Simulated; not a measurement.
# SeSn2O2H5, a composed functional: a self-consistent calculation at fixed positions

Program: an electronic-structure code (development build), plane waves with its own PAW datasets. The cell is a known structure type with other elements put in, at an estimated volume, with no exact symmetry. It was generated, and needn't be a real material.

## Input

Lengths are in Å, energies in eV and positions fractional. Keys for the starting density, mixing and convergence are left out.

```yaml
crystal:
  lattice:
    - [0.813495, 3.666602, 3.050691]
    - [2.709362, -3.861135, 3.050691]
    - [3.589813, 3.861135, -3.050691]
  atoms:
    - { symbol: Se, position: [0.46058, 0.03012, 0.93218] }
    - { symbol: Sn, position: [0.8936, 0.763, 0.4234] }
    - { symbol: Sn, position: [0.626, 0.7185, 0.6915] }
    - { symbol: O, position: [0.9151, 0.542, 0.1589] }
    - { symbol: O, position: [0.0706, 0.0166, 0.4888] }
    - { symbol: H, position: [0.4185, 0.5573, 0.6028] }
    - { symbol: H, position: [0.7614, 0.6112, 0.7954] }
    - { symbol: H, position: [0.3153, 0.9934, 0.1269] }
    - { symbol: H, position: [0.2916, 0.1134, 0.845] }
    - { symbol: H, position: [0.6601, 0.1995, 0.9914] }
kpoints:
  mp_grid: { grid: [3, 2, 2], shift: [0, 0, 0] }
magnetization:
  spin_polarized: false
scf:
  occupations: { method: fermi_dirac, width: 0.0766 }
hamiltonian:
  pseudopotentials: { kind: paw }
  xc:
    exchange: hjs_pbesol
    correlation: pbesol
    exx: { coeff: 0.325, omega: 0.166 }
basis:
  ecutwfc: 420
```

## Result

The hybrid ran on the mesh above. Its free energy and density were then corrected to a 4×4×4 mesh, by adding the change that a PBEsol run showed between the two meshes.

- Free energy: -18572.4677 eV per cell, -1857.2468 eV per atom (its zero depends on the PAW datasets)
- Valence electrons: 61
- k-points at the start of the run: 8
- Spin: not polarised

Electrons near each atom are the smooth valence density's integral over a sphere (radii in Å: Se 1.40, Sn 1.40, O 0.95, H 0.66). The spheres may overlap, only waves up to 11 Å⁻¹ are summed, and the values aren't ionic charges.

| Atom | Electrons |
|---|---|
| Se 1 | 17.24 |
| Sn 2 | 16.25 |
| Sn 3 | 15.38 |
| O 4 | 6.08 |
| O 5 | 6.08 |
| H 6 | 0.90 |
| H 7 | 0.89 |
| H 8 | 0.85 |
| H 9 | 0.84 |
| H 10 | 0.84 |

Long-wave Fourier components of the smooth valence density, as its integral over the cell times exp(-iG·r), in electrons:

| h k l | d, Å | Re | Im |
|---|---|---|---|
| 0 0 1 | 5.348 | -2.86 | 7.58 |
| 0 1 0 | 5.088 | 12.4 | 20.0 |
| 0 1 -1 | 4.815 | 8.05 | -21.4 |
| 1 0 0 | 4.667 | -3.70 | 11.2 |
| 1 0 1 | 4.045 | -18.7 | -26.5 |
| 1 -1 1 | 3.762 | -35.6 | 1.58 |
| 1 1 0 | 3.468 | -22.7 | -5.82 |
| 1 -1 0 | 3.412 | 4.72 | -12.9 |
| 1 0 -1 | 3.152 | -15.0 | 11.4 |
| 0 1 1 | 3.100 | 1.49 | -6.71 |
| 1 1 -1 | 3.051 | -20.0 | 0.92 |
| 0 1 -2 | 2.916 | 12.9 | -18.5 |
| 1 -1 2 | 2.825 | 5.56 | -12.5 |
| 0 2 -1 | 2.789 | 11.3 | -1.59 |

This state isn't known to be the ground state.
